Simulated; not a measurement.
# Co4O4, PBE: a self-consistent calculation at fixed positions

Program: an electronic-structure code (development build), plane waves with its own PAW datasets. The cell is a crystal's, with a point defect. It was generated, and needn't be a real material.

## Input

Lengths are in Å, energies in eV and positions fractional. Keys for the starting density, mixing and convergence are left out.

```yaml
crystal:
  lattice:
    - [2.76847, 2.824494, -2.728489]
    - [-2.724999, 2.694574, 2.64204]
    - [2.706419, -0.021489, 2.64495]
  atoms:
    - { symbol: Co, position: [0.002621, 0.997811, 0.998415] }
    - { symbol: Co, position: [0.491233, 0.496113, 0.006073] }
    - { symbol: O, position: [0.747559, 0.25099, 0.500468] }
    - { symbol: Co, position: [0.246994, 0.752476, 0.497419] }
    - { symbol: O, position: [0.248987, 0.248904, 0.503593] }
    - { symbol: O, position: [0.752196, 0.740114, 0.505072] }
    - { symbol: O, position: [0.500137, 0.000235, 0.006303] }
    - { symbol: Co, position: [0.004138, 0.500965, 0.003407] }
kpoints:
  mp_grid: { grid: [4, 4, 5], shift: [0.0, 0.0, 0.5] }
magnetization:
  spin_polarized: false
scf:
  occupations: { method: fermi_dirac }
  lower_state_search: "off"
hamiltonian:
  pseudopotentials: { kind: paw }
  xc: pbe
basis:
  ecutwfc: 420
```

## Result

- Free energy: -22758.7608 eV per cell, -2844.8451 eV per atom (its zero depends on the PAW datasets)
- Energy extrapolated to zero smearing: -22758.4421 eV per cell
- Valence electrons: 92
- k-points at the start of the run: 42
- Spin: not polarised

Electrons near each atom are the smooth valence density's integral over a sphere (radii in Å: Co 1.39, O 0.95). The spheres may overlap, only waves up to 11 Å⁻¹ are summed, and the values aren't ionic charges.

| Atom | Electrons |
|---|---|
| Co 1 | 16.39 |
| Co 2 | 16.35 |
| O 3 | 5.30 |
| Co 4 | 16.43 |
| O 5 | 5.39 |
| O 6 | 5.36 |
| O 7 | 5.37 |
| Co 8 | 16.73 |

Long-wave Fourier components of the smooth valence density, as its integral over the cell times exp(-iG·r), in electrons:

| h k l | d, Å | Re | Im |
|---|---|---|---|
| 1 0 0 | 4.553 | 9.76 | -10.8 |
| 0 1 0 | 4.410 | -9.44 | 9.24 |
| 1 -1 0 | 3.839 | -0.14 | -0.67 |
| 0 0 1 | 3.783 | 17.8 | -0.83 |
| 1 0 1 | 2.916 | 7.58 | 7.24 |
| 1 0 -1 | 2.904 | 8.16 | 6.25 |
| 0 1 -1 | 2.904 | -8.17 | -8.68 |
| 0 1 1 | 2.840 | -7.77 | -7.23 |
| 1 1 0 | 2.758 | 15.6 | 1.32 |
| 1 -1 1 | 2.726 | 15.6 | 1.54 |
| 1 -1 -1 | 2.664 | 15.4 | 0.56 |
| 2 -1 0 | 2.352 | -7.29 | 6.34 |
| 1 -2 0 | 2.292 | 6.19 | 6.53 |
| 2 0 0 | 2.277 | 14.3 | -0.33 |

This state isn't known to be the ground state.
